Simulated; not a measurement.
# NaBr, r2SCAN: a self-consistent calculation at fixed positions

Program: an electronic-structure code (development build), plane waves with its own PAW datasets. The cell is a known structure type with other elements put in, then strained and with its atoms displaced. It was generated, and needn't be a real material.

## Input

Lengths are in Å, energies in eV and positions fractional. Keys for the starting density, mixing and convergence are left out.

```yaml
crystal:
  lattice:
    - [0.003816, 2.913086, 2.970282]
    - [2.909371, 0.037421, 2.936678]
    - [2.933883, 2.903994, 0.012908]
  atoms:
    - { symbol: Na, position: [0.937079, 0.055612, 0.981087] }
    - { symbol: Br, position: [0.465316, 0.512163, 0.567717] }
kpoints:
  mp_grid: { grid: [5, 5, 5], shift: [0.0, 0.5, 0.5] }
magnetization:
  spin_polarized: false
scf:
  occupations: { method: fermi_dirac }
  lower_state_search: "off"
hamiltonian:
  pseudopotentials: { kind: paw }
  xc: r2scan
basis:
  ecutwfc: 500
```

## Result

- Free energy: -4284.9314 eV per cell, -2142.4657 eV per atom (its zero depends on the PAW datasets)
- Energy extrapolated to zero smearing: -4284.9314 eV per cell
- Valence electrons: 16
- k-points at the start of the run: 63
- Spin: not polarised

Electrons near each atom are the smooth valence density's integral over a sphere (radii in Å: Na 1.40, Br 1.40). The spheres may overlap, only waves up to 11 Å⁻¹ are summed, and the values aren't ionic charges.

| Atom | Electrons |
|---|---|
| Na 1 | 8.31 |
| Br 2 | 6.18 |

Long-wave Fourier components of the smooth valence density, as the integral over the cell of the density times exp(-iG·r), in electrons:

| h k l | d, Å | Re | Im |
|---|---|---|---|
| 1 1 1 | 3.391 | 3.43 | 2.17 |
| 1 0 0 | 3.385 | 2.93 | 1.91 |
| 0 0 1 | 3.371 | 3.67 | 2.31 |
| 0 1 0 | 3.333 | 3.02 | -2.12 |
| 1 1 0 | 2.947 | 9.38 | 0.70 |
| 0 1 1 | 2.920 | 8.82 | -2.83 |
| 1 0 1 | 2.889 | 8.33 | 2.66 |
| 1 0 -1 | 2.081 | 6.03 | 2.06 |
| 2 1 1 | 2.080 | 5.57 | 2.86 |
| 1 2 1 | 2.067 | 6.22 | -1.32 |
| 1 1 2 | 2.064 | 5.91 | 0.95 |
| 0 1 -1 | 2.047 | 5.64 | -2.16 |
| 1 -1 0 | 2.044 | 4.79 | 3.92 |
| 2 1 0 | 1.782 | 4.12 | 1.98 |

This state isn't known to be the ground state.
